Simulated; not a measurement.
# Sc2Al2Ga2C2, PBE: a self-consistent calculation at fixed positions

Program: an electronic-structure code (development build), plane waves with its own PAW datasets. The cell is a known structure type with other elements put in, then strained and with its atoms displaced. It was generated, and needn't be a real material.

## Input

Lengths are in Å, energies in eV and positions fractional. Keys for the starting density, mixing and convergence are left out.

```yaml
crystal:
  lattice:
    - [1.782681, 3.065947, -0.152586]
    - [-1.799954, 3.075919, -0.073787]
    - [-0.236901, -2.449761, 10.858311]
  atoms:
    - { symbol: Sc, position: [0.992014, 0.014037, 0.00517] }
    - { symbol: Sc, position: [0.508624, 0.491713, 0.500761] }
    - { symbol: Al, position: [0.742293, 0.727074, 0.219756] }
    - { symbol: Al, position: [0.294751, 0.265359, 0.793371] }
    - { symbol: Ga, position: [0.189507, 0.189578, 0.600693] }
    - { symbol: Ga, position: [0.799565, 0.79891, 0.401972] }
    - { symbol: C, position: [0.594852, 0.633677, 0.855884] }
    - { symbol: C, position: [0.412736, 0.365232, 0.137347] }
kpoints:
  mp_grid: { grid: [6, 6, 2], shift: [0.5, 0.5, 0.5] }
magnetization:
  spin_polarized: false
scf:
  occupations: { method: fermi_dirac }
  lower_state_search: "off"
hamiltonian:
  pseudopotentials: { kind: paw }
  xc: pbe
basis:
  ecutwfc: 420
```

## Result

- Free energy: -13407.1559 eV per cell, -1675.8945 eV per atom (its zero depends on the PAW datasets)
- Energy extrapolated to zero smearing: -13407.0780 eV per cell
- Valence electrons: 62
- k-points at the start of the run: 36
- Spin: not polarised

Electrons near each atom are the smooth valence density's integral over a sphere (radii in Å: Sc 1.40, Al 1.40, Ga 1.40, C 1.06). The spheres may overlap, only waves up to 11 Å⁻¹ are summed, and the values aren't ionic charges.

| Atom | Electrons |
|---|---|
| Sc 1 | 9.50 |
| Sc 2 | 10.61 |
| Al 3 | 2.65 |
| Al 4 | 2.65 |
| Ga 5 | 12.77 |
| Ga 6 | 12.86 |
| C 7 | 3.64 |
| C 8 | 3.61 |

Long-wave Fourier components of the smooth valence density, as its integral over the cell times exp(-iG·r), in electrons:

| h k l | d, Å | Re | Im |
|---|---|---|---|
| 0 0 1 | 10.753 | -14.3 | -0.06 |
| 0 0 2 | 5.376 | 20.6 | -0.56 |
| 0 0 3 | 3.584 | -0.46 | -0.96 |
| 0 1 0 | 3.088 | 2.64 | -0.69 |
| 1 1 -1 | 3.072 | 1.32 | 0.44 |
| 1 0 -1 | 3.069 | -4.03 | -0.34 |
| 0 1 -1 | 3.046 | -2.60 | -0.74 |
| 1 0 0 | 3.045 | 1.83 | 1.01 |
| 1 1 0 | 2.970 | -1.57 | -1.17 |
| 1 1 -2 | 2.938 | 15.1 | 1.08 |
| 0 1 1 | 2.897 | 13.3 | -0.45 |
| 1 0 -2 | 2.866 | 20.5 | 1.69 |
| 1 0 1 | 2.807 | 13.1 | -0.23 |
| 0 1 -2 | 2.794 | 21.0 | 0.24 |

This state isn't known to be the ground state.
